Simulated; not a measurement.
# RbTl4P3, r2SCAN: a self-consistent calculation at fixed positions

Program: an electronic-structure code (development build), plane waves with its own PAW datasets. The cell is a known structure type with other elements put in, at an estimated volume. It was generated, and needn't be a real material.

## Input

Lengths are in Å, energies in eV and positions fractional. Keys for the starting density, mixing and convergence are left out.

```yaml
crystal:
  lattice:
    - [4.554279, 0.0, 0.0]
    - [0.0, 4.554279, 0.0]
    - [0.0, 0.0, 11.296785]
  atoms:
    - { symbol: Rb, position: [0.0, 0.0, 0.5] }
    - { symbol: Tl, position: [0.0, 0.5, 0.15773] }
    - { symbol: Tl, position: [0.5, 0.0, 0.15773] }
    - { symbol: Tl, position: [0.0, 0.5, 0.84227] }
    - { symbol: Tl, position: [0.5, 0.0, 0.84227] }
    - { symbol: P, position: [0.5, 0.5, 0.28642] }
    - { symbol: P, position: [0.5, 0.5, 0.71358] }
    - { symbol: P, position: [0.0, 0.0, 0.0] }
kpoints:
  mp_grid: { grid: [4, 4, 2], shift: [0.5, 0.5, 0.5] }
magnetization:
  spin_polarized: false
scf:
  occupations: { method: fermi_dirac }
  lower_state_search: "off"
hamiltonian:
  pseudopotentials: { kind: paw }
  xc: r2scan
basis:
  ecutwfc: 500
```

## Result

- Free energy: -51388.0497 eV per cell, -6423.5062 eV per atom (its zero depends on the PAW datasets)
- Energy extrapolated to zero smearing: -51388.0014 eV per cell
- Valence electrons: 76
- k-points at the start of the run: 3
- Spin: not polarised

Electrons near each atom are the smooth valence density's integral over a sphere (radii in Å: Rb 1.40, Tl 1.40, P 1.39). The spheres may overlap, only waves up to 11 Å⁻¹ are summed, and the values aren't ionic charges.

| Atom | Electrons |
|---|---|
| Rb 1 | 7.43 |
| Tl 2 | 11.38 |
| Tl 3 | 11.38 |
| Tl 4 | 11.38 |
| Tl 5 | 11.38 |
| P 6 | 4.37 |
| P 7 | 4.37 |
| P 8 | 4.35 |

Long-wave Fourier components of the smooth valence density, as its integral over the cell times exp(-iG·r), in electrons:

| h k l | d, Å | Re | Im |
|---|---|---|---|
| 0 0 1 | 11.297 | 21.2 | 0.00 |
| 0 0 2 | 5.648 | -13.1 | 0.00 |
| 0 1 0 | 4.554 | 2.59 | 0.00 |
| 1 0 0 | 4.554 | 2.59 | 0.00 |
| 0 1 1 | 4.224 | -1.27 | 0.00 |
| 0 1 -1 | 4.224 | -1.27 | 0.00 |
| 1 0 1 | 4.224 | -1.27 | 0.00 |
| 1 0 -1 | 4.224 | -1.27 | 0.00 |
| 0 0 3 | 3.766 | -32.6 | 0.00 |
| 0 1 2 | 3.545 | 11.9 | 0.00 |
| 0 1 -2 | 3.545 | 11.9 | 0.00 |
| 1 0 2 | 3.545 | 11.9 | 0.00 |
| 1 0 -2 | 3.545 | 11.9 | 0.00 |
| 1 1 0 | 3.220 | -19.2 | 0.00 |

This state isn't known to be the ground state.
